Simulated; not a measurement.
# B4Fe2Zr4, r2SCAN: a self-consistent calculation at fixed positions

Program: an electronic-structure code (development build), plane waves with its own PAW datasets. The cell is a known structure type with other elements put in, at an estimated volume. It was generated, and needn't be a real material.

## Input

Lengths are in Å, energies in eV and positions fractional. Keys for the starting density, mixing and convergence are left out.

```yaml
crystal:
  lattice:
    - [5.820498, 0.0, 0.0]
    - [0.0, 5.820498, 0.0]
    - [0.0, 0.0, 3.23452]
  atoms:
    - { symbol: B, position: [0.394, 0.894, 0.0] }
    - { symbol: B, position: [0.106, 0.394, 0.0] }
    - { symbol: B, position: [0.606, 0.106, 0.0] }
    - { symbol: B, position: [0.894, 0.606, 0.0] }
    - { symbol: Fe, position: [0.0, 0.0, 0.0] }
    - { symbol: Fe, position: [0.5, 0.5, 0.0] }
    - { symbol: Zr, position: [0.183, 0.683, 0.5] }
    - { symbol: Zr, position: [0.317, 0.183, 0.5] }
    - { symbol: Zr, position: [0.817, 0.317, 0.5] }
    - { symbol: Zr, position: [0.683, 0.817, 0.5] }
kpoints:
  mp_grid: { grid: [3, 3, 6], shift: [0.5, 0.5, 0.0] }
magnetization:
  spin_polarized: false
scf:
  occupations: { method: fermi_dirac }
  lower_state_search: "off"
hamiltonian:
  pseudopotentials: { kind: paw }
  xc: r2scan
basis:
  ecutwfc: 500
```

## Result

- Free energy: -26381.8601 eV per cell, -2638.1860 eV per atom (its zero depends on the PAW datasets)
- Energy extrapolated to zero smearing: -26381.8173 eV per cell
- Valence electrons: 92
- k-points at the start of the run: 12
- Spin: not polarised

Electrons near each atom are the smooth valence density's integral over a sphere (radii in Å: B 1.15, Fe 1.40, Zr 1.40). The spheres may overlap, only waves up to 11 Å⁻¹ are summed, and the values aren't ionic charges.

| Atom | Electrons |
|---|---|
| B 1 | 3.33 |
| B 2 | 3.33 |
| B 3 | 3.33 |
| B 4 | 3.33 |
| Fe 5 | 16.26 |
| Fe 6 | 16.26 |
| Zr 7 | 10.66 |
| Zr 8 | 10.66 |
| Zr 9 | 10.66 |
| Zr 10 | 10.66 |

Long-wave Fourier components of the smooth valence density, as its integral over the cell times exp(-iG·r), in electrons:

| h k l | d, Å | Re | Im |
|---|---|---|---|
| 1 1 0 | 4.116 | 16.0 | 0.00 |
| 1 -1 0 | 4.116 | 16.0 | 0.00 |
| 0 0 1 | 3.235 | 4.27 | 0.00 |
| 0 2 0 | 2.910 | 8.55 | 0.00 |
| 2 0 0 | 2.910 | 8.55 | 0.00 |
| 1 2 0 | 2.603 | -10.7 | 0.00 |
| 1 -2 0 | 2.603 | 10.7 | 0.00 |
| 2 1 0 | 2.603 | 10.7 | 0.00 |
| 2 -1 0 | 2.603 | -10.7 | 0.00 |
| 1 1 1 | 2.543 | 21.2 | 0.00 |
| 1 1 -1 | 2.543 | 21.2 | 0.00 |
| 1 -1 1 | 2.543 | 21.2 | 0.00 |
| 1 -1 -1 | 2.543 | 21.2 | 0.00 |
| 0 2 1 | 2.163 | 28.4 | 0.00 |

This state isn't known to be the ground state.
